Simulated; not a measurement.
# Ti2O4H4, r2SCAN: a self-consistent calculation at fixed positions

Program: an electronic-structure code (development build), plane waves with its own PAW datasets. The cell is a known structure type with other elements put in, at an estimated volume. It was generated, and needn't be a real material.

## Input

Lengths are in Å, energies in eV and positions fractional. Keys for the starting density, mixing and convergence are left out.

```yaml
crystal:
  lattice:
    - [1.63074875, 2.82453662, 4.4958486]
    - [-1.63074875, 2.82453662, 0.0]
    - [1.63074875, 2.82453662, -4.4958486]
  atoms:
    - { symbol: Ti, position: [0.0, 0.0, 0.0] }
    - { symbol: Ti, position: [0.5, 0.0, 0.5] }
    - { symbol: O, position: [0.27965, 0.3334, 0.05365] }
    - { symbol: O, position: [0.77965, 0.3334, 0.55365] }
    - { symbol: O, position: [0.22035, 0.6666, 0.44635] }
    - { symbol: O, position: [0.72035, 0.6666, 0.94635] }
    - { symbol: H, position: [0.38965, 0.3334, 0.94365] }
    - { symbol: H, position: [0.88965, 0.3334, 0.44365] }
    - { symbol: H, position: [0.11035, 0.6666, 0.55635] }
    - { symbol: H, position: [0.61035, 0.6666, 0.05635] }
kpoints:
  mp_grid: { grid: [4, 6, 4], shift: [0.0, 0.0, 0.0] }
magnetization:
  spin_polarized: true
scf:
  occupations: { method: gaussian, width: 0.217 }
hamiltonian:
  pseudopotentials: { kind: paw }
  xc: r2scan
basis:
  ecutwfc: 500
```

## Result

- Free energy: -7351.7766 eV per cell, -735.1777 eV per atom (its zero depends on the PAW datasets)
- Energy extrapolated to zero smearing: -7351.7632 eV per cell
- Valence electrons: 52
- k-points at the start of the run: 52 (the crystal's symmetry wasn't imposed)
- Spin: collinear
- Total spin moment of the cell: about 0.0 μB

Electrons near each atom are the smooth valence density's integral over a sphere (radii in Å: Ti 1.40, O 0.95, H 0.66). The spheres may overlap, only waves up to 11 Å⁻¹ are summed, and the values aren't ionic charges. The spin moments are the program's own, from other spheres that don't overlap.

| Atom | Electrons | Spin moment, μB |
|---|---|---|
| Ti 1 | 11.22 | -1.24 |
| Ti 2 | 11.22 | 1.24 |
| O 3 | 5.91 | 0.01 |
| O 4 | 5.91 | -0.01 |
| O 5 | 5.91 | -0.01 |
| O 6 | 5.91 | 0.01 |
| H 7 | 1.00 | -0.01 |
| H 8 | 1.00 | 0.01 |
| H 9 | 1.00 | 0.01 |
| H 10 | 1.00 | -0.01 |

Long-wave Fourier components of the smooth valence density, as its integral over the cell times exp(-iG·r), in electrons:

| h k l | d, Å | Re | Im |
|---|---|---|---|
| 1 0 -1 | 4.496 | 19.2 | 0.00 |
| 0 1 0 | 2.825 | 4.54 | 0.00 |
| 1 0 1 | 2.825 | 4.64 | 0.00 |
| 1 1 1 | 2.825 | 4.55 | 0.00 |
| 0 0 2 | 2.392 | 25.1 | 0.00 |
| 1 1 -1 | 2.392 | -1.78 | 0.00 |
| 1 -1 -1 | 2.392 | 25.3 | 0.00 |
| 2 0 0 | 2.392 | -1.55 | 0.00 |
| 0 1 2 | 2.392 | -1.78 | 0.00 |
| 2 1 0 | 2.392 | 25.3 | 0.00 |
| 2 0 -2 | 2.248 | -1.37 | 0.00 |
| 1 0 -3 | 1.759 | 14.1 | 0.00 |
| 2 1 -2 | 1.759 | 10.5 | 0.00 |
| 2 -1 -2 | 1.759 | 14.5 | 0.00 |

This state isn't known to be the ground state.
